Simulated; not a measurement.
# Pd4Sm4Pb2, PBE: a self-consistent calculation at fixed positions

Program: an electronic-structure code (development build), plane waves with its own PAW datasets. The cell is strained, with displaced atoms. It was generated, and needn't be a real material.

## Input

Lengths are in Å, energies in eV and positions fractional. Keys for the starting density, mixing and convergence are left out.

```yaml
crystal:
  lattice:
    - [7.507397, -0.051707, 0.197644]
    - [-0.051707, 7.993102, -0.120477]
    - [0.095126, -0.057986, 3.740493]
  atoms:
    - { symbol: Pd, position: [0.383509, 0.870763, 0.941827] }
    - { symbol: Pd, position: [0.128305, 0.372363, 0.989266] }
    - { symbol: Pd, position: [0.634642, 0.140179, 0.021193] }
    - { symbol: Pd, position: [0.896187, 0.610339, 0.0112] }
    - { symbol: Sm, position: [0.173211, 0.667777, 0.490799] }
    - { symbol: Sm, position: [0.339339, 0.202143, 0.518339] }
    - { symbol: Sm, position: [0.847639, 0.293597, 0.463886] }
    - { symbol: Sm, position: [0.681743, 0.842186, 0.414408] }
    - { symbol: Pb, position: [0.979144, 0.007162, 0.997393] }
    - { symbol: Pb, position: [0.506903, 0.517869, 0.960448] }
kpoints:
  mp_grid: { grid: [3, 3, 5], shift: [0.5, 0.0, 0.0] }
magnetization:
  spin_polarized: false
scf:
  occupations: { method: fermi_dirac }
  lower_state_search: "off"
hamiltonian:
  pseudopotentials: { kind: paw }
  xc: pbe
basis:
  ecutwfc: 420
```

## Result

- Free energy: -84670.7145 eV per cell, -8467.0714 eV per atom (its zero depends on the PAW datasets)
- Energy extrapolated to zero smearing: -84669.1932 eV per cell
- Valence electrons: 164
- k-points at the start of the run: 23
- Spin: not polarised

Electrons near each atom are the smooth valence density's integral over a sphere (radii in Å: Pd 1.40, Sm 1.40, Pb 1.40). The spheres may overlap, only waves up to 11 Å⁻¹ are summed, and the values aren't ionic charges.

| Atom | Electrons |
|---|---|
| Pd 1 | 17.32 |
| Pd 2 | 17.50 |
| Pd 3 | 17.48 |
| Pd 4 | 17.39 |
| Sm 5 | 13.80 |
| Sm 6 | 13.80 |
| Sm 7 | 13.90 |
| Sm 8 | 13.81 |
| Pb 9 | 12.19 |
| Pb 10 | 12.11 |

Long-wave Fourier components of the smooth valence density, as its integral over the cell times exp(-iG·r), in electrons:

| h k l | d, Å | Re | Im |
|---|---|---|---|
| 0 1 0 | 7.990 | -1.15 | -4.31 |
| 1 0 0 | 7.500 | 2.56 | 1.53 |
| 1 -1 0 | 5.502 | -21.6 | 9.76 |
| 1 1 0 | 5.435 | -16.9 | 5.82 |
| 0 2 0 | 3.995 | -10.7 | -2.40 |
| 2 0 0 | 3.750 | -0.02 | 3.98 |
| 0 0 1 | 3.735 | 31.1 | -1.73 |
| 1 -2 0 | 3.544 | -8.13 | 5.82 |
| 1 2 0 | 3.508 | 13.4 | -0.25 |
| 0 1 -1 | 3.424 | -2.13 | 2.70 |
| 1 0 1 | 3.414 | 12.8 | -1.49 |
| 2 -1 0 | 3.410 | 2.04 | 0.70 |
| 2 1 0 | 3.379 | -9.22 | 5.36 |
| 0 1 1 | 3.345 | -2.20 | 0.04 |

This state isn't known to be the ground state.
